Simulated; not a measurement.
# O8Mn2W2, PBE: a self-consistent calculation at fixed positions

Program: an electronic-structure code (development build), plane waves with its own PAW datasets. The cell is strained, with displaced atoms. It was generated, and needn't be a real material.

## Input

Lengths are in Å, energies in eV and positions fractional. Keys for the starting density, mixing and convergence are left out.

```yaml
crystal:
  lattice:
    - [4.805733, -0.028106, 0.021273]
    - [-0.033587, 6.018685, 0.046708]
    - [0.098037, 0.039852, 5.119335]
  atoms:
    - { symbol: O, position: [0.252599, 0.407415, 0.137941] }
    - { symbol: O, position: [0.739779, 0.390552, 0.363092] }
    - { symbol: O, position: [0.714687, 0.609586, 0.858703] }
    - { symbol: O, position: [0.251311, 0.630307, 0.609969] }
    - { symbol: O, position: [0.189929, 0.110775, 0.571841] }
    - { symbol: O, position: [0.773172, 0.09041, 0.922677] }
    - { symbol: O, position: [0.809783, 0.917699, 0.417577] }
    - { symbol: O, position: [0.216679, 0.934286, 0.044493] }
    - { symbol: Mn, position: [0.477094, 0.685482, 0.273654] }
    - { symbol: Mn, position: [0.506624, 0.345319, 0.707523] }
    - { symbol: W, position: [0.981671, 0.155854, 0.237972] }
    - { symbol: W, position: [0.994288, 0.82179, 0.726038] }
kpoints:
  mp_grid: { grid: [4, 3, 4], shift: [0.5, 0.5, 0.0] }
magnetization:
  spin_polarized: false
scf:
  occupations: { method: fermi_dirac }
  lower_state_search: "off"
hamiltonian:
  pseudopotentials: { kind: paw }
  xc: pbe
basis:
  ecutwfc: 420
```

## Result

- Free energy: -33103.0752 eV per cell, -2758.5896 eV per atom (its zero depends on the PAW datasets)
- Energy extrapolated to zero smearing: -33102.8201 eV per cell
- Valence electrons: 106
- k-points at the start of the run: 24
- Spin: not polarised

Electrons near each atom are the smooth valence density's integral over a sphere (radii in Å: O 0.95, Mn 1.40, W 1.40). The spheres may overlap, only waves up to 11 Å⁻¹ are summed, and the values aren't ionic charges.

| Atom | Electrons |
|---|---|
| O 1 | 5.56 |
| O 2 | 5.63 |
| O 3 | 5.62 |
| O 4 | 5.75 |
| O 5 | 5.69 |
| O 6 | 5.68 |
| O 7 | 5.86 |
| O 8 | 5.68 |
| Mn 9 | 14.13 |
| Mn 10 | 14.16 |
| W 11 | 13.08 |
| W 12 | 13.09 |

Long-wave Fourier components of the smooth valence density, as its integral over the cell times exp(-iG·r), in electrons:

| h k l | d, Å | Re | Im |
|---|---|---|---|
| 0 1 0 | 6.018 | 0.35 | 1.37 |
| 0 0 1 | 5.118 | -6.36 | -0.29 |
| 1 0 0 | 4.804 | -0.36 | 0.14 |
| 0 1 1 | 3.929 | 2.67 | -2.71 |
| 0 1 -1 | 3.869 | 3.53 | 0.63 |
| 1 -1 0 | 3.776 | 22.6 | 2.23 |
| 1 1 0 | 3.733 | 28.0 | 0.12 |
| 1 0 1 | 3.545 | 0.48 | -0.02 |
| 1 0 -1 | 3.462 | 3.28 | 0.84 |
| 1 1 1 | 3.057 | -28.7 | -3.87 |
| 1 -1 1 | 3.051 | 27.4 | 4.65 |
| 1 -1 -1 | 3.026 | -33.5 | -0.95 |
| 0 2 0 | 3.009 | -6.75 | -0.56 |
| 1 1 -1 | 2.977 | 22.2 | -2.22 |

This state isn't known to be the ground state.
